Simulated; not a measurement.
# DyCl2, PBE +U with spin-orbit coupling: a self-consistent calculation at fixed positions

Program: an electronic-structure code (development build), plane waves with its own PAW datasets. The cell is a known structure type with other elements put in, at an estimated volume. It was generated, and needn't be a real material.

## Input

Lengths are in Å, energies in eV and positions fractional. Keys for the starting density, mixing and convergence are left out.

```yaml
crystal:
  lattice:
    - [0.0, 3.32717879, 3.32717879]
    - [3.32717879, 0.0, 3.32717879]
    - [3.32717879, 3.32717879, 0.0]
  atoms:
    - { symbol: Dy, position: [0.0, 0.0, 0.0] }
    - { symbol: Cl, position: [0.25, 0.25, 0.25] }
    - { symbol: Cl, position: [0.75, 0.75, 0.75] }
kpoints:
  mp_grid: { grid: [5, 5, 5], shift: [0.0, 0.0, 0.0] }
magnetization:
  noncollinear: true
  spin_orbit: true
scf:
  occupations: { method: fermi_dirac }
hamiltonian:
  pseudopotentials: { kind: paw_fr }
  xc: pbe
  hubbard:
    projectors: all-electron-ortho-atomic
    sites: [{ species: Dy, l: f, u: 7.53, j: 0.45 }]
basis:
  ecutwfc: 420
```

## Result

- Free energy: -12780.1587 eV per cell, -4260.0529 eV per atom (its zero depends on the PAW datasets)
- Energy extrapolated to zero smearing: -12780.1587 eV per cell
- Valence electrons: 34
- k-points at the start of the run: 63 (the crystal's symmetry wasn't imposed)
- Spin: spinor wavefunctions, with every site's spin moment under 0.01 μB

Electrons near each atom are the smooth valence density's integral over a sphere (radii in Å: Dy 1.40, Cl 1.28). The spheres may overlap, only waves up to 11 Å⁻¹ are summed, and the values aren't ionic charges.

| Atom | Electrons |
|---|---|
| Dy 1 | 17.92 |
| Cl 2 | 6.30 |
| Cl 3 | 6.30 |

Eigenvalues of the Hubbard occupation matrices (spin and orbital together):

- Dy 1 4f: 0.00 0.00 0.00 0.00 1.00 1.00 1.00 1.00 1.00 1.00 1.00 1.00 1.00 1.00

Long-wave Fourier components of the smooth valence density, as the integral over the cell of the density times exp(-iG·r), in electrons:

| h k l | d, Å | Re | Im |
|---|---|---|---|
| 0 1 0 | 3.842 | 14.8 | 0.00 |
| 1 0 0 | 3.842 | 14.8 | 0.00 |
| 1 1 1 | 3.842 | 14.8 | 0.00 |
| 0 0 1 | 3.842 | 14.8 | 0.00 |
| 0 1 1 | 3.327 | 5.55 | 0.00 |
| 1 0 1 | 3.327 | 5.55 | 0.00 |
| 1 1 0 | 3.327 | 5.55 | 0.00 |
| 0 1 -1 | 2.353 | 15.1 | 0.00 |
| 1 0 -1 | 2.353 | 15.1 | 0.00 |
| 1 1 2 | 2.353 | 15.1 | 0.00 |
| 1 2 1 | 2.353 | 15.1 | 0.00 |
| 1 -1 0 | 2.353 | 15.1 | 0.00 |
| 2 1 1 | 2.353 | 15.1 | 0.00 |
| 0 1 2 | 2.006 | 8.85 | 0.00 |

A later search on this cell and these settings reached a state 1089 meV per atom lower, so the state above isn't the ground state. An open f shell has many self-consistent states, and a run often ends in a higher one.
